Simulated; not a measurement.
# PtIn2, PBE with spin-orbit coupling: a self-consistent calculation at fixed positions

Program: an electronic-structure code (development build), plane waves with its own PAW datasets. The cell is strained, with displaced atoms. It was generated, and needn't be a real material.

## Input

Lengths are in Å, energies in eV and positions fractional. Keys for the starting density, mixing and convergence are left out.

```yaml
crystal:
  lattice:
    - [-0.059774, 3.156377, 3.262037]
    - [3.068576, -0.003751, 3.206014]
    - [3.063374, 3.095153, 0.00145]
  atoms:
    - { symbol: Pt, position: [0.001276, 0.023557, 0.956916] }
    - { symbol: In, position: [0.265356, 0.266463, 0.232662] }
    - { symbol: In, position: [0.765072, 0.765079, 0.730398] }
kpoints:
  mp_grid: { grid: [5, 5, 5], shift: [0.0, 0.5, 0.0] }
magnetization:
  noncollinear: true
  spin_orbit: true
scf:
  occupations: { method: fermi_dirac }
hamiltonian:
  pseudopotentials: { kind: paw_fr }
  xc: pbe
basis:
  ecutwfc: 420
```

## Result

- Free energy: -23758.3047 eV per cell, -7919.4349 eV per atom (its zero depends on the PAW datasets)
- Energy extrapolated to zero smearing: -23758.2854 eV per cell
- Valence electrons: 44
- k-points at the start of the run: 63
- Spin: spinor wavefunctions, with every site's spin moment under 0.01 μB

Electrons near each atom are the smooth valence density's integral over a sphere (radii in Å: Pt 1.40, In 1.40). The spheres may overlap, only waves up to 11 Å⁻¹ are summed, and the values aren't ionic charges.

| Atom | Electrons |
|---|---|
| Pt 1 | 17.19 |
| In 2 | 11.61 |
| In 3 | 11.62 |

Long-wave Fourier components of the smooth valence density, as its integral over the cell times exp(-iG·r), in electrons:

| h k l | d, Å | Re | Im |
|---|---|---|---|
| 1 0 0 | 3.706 | 12.8 | -0.09 |
| 0 1 0 | 3.621 | 12.4 | -1.86 |
| 1 1 1 | 3.612 | 12.7 | 1.45 |
| 0 0 1 | 3.611 | 12.0 | 3.38 |
| 1 1 0 | 3.232 | -4.27 | 1.30 |
| 1 0 1 | 3.127 | -4.73 | 2.63 |
| 0 1 1 | 3.095 | -4.39 | 1.11 |
| 2 1 1 | 2.268 | 18.7 | -1.12 |
| 1 0 -1 | 2.255 | 18.3 | -4.45 |
| 0 1 -1 | 2.228 | 17.6 | -5.40 |
| 1 -1 0 | 2.223 | 18.4 | 1.09 |
| 1 2 1 | 2.217 | 18.2 | -2.18 |
| 1 1 2 | 2.177 | 17.4 | 3.13 |
| 2 1 0 | 1.958 | 6.02 | -1.00 |

This state isn't known to be the ground state.
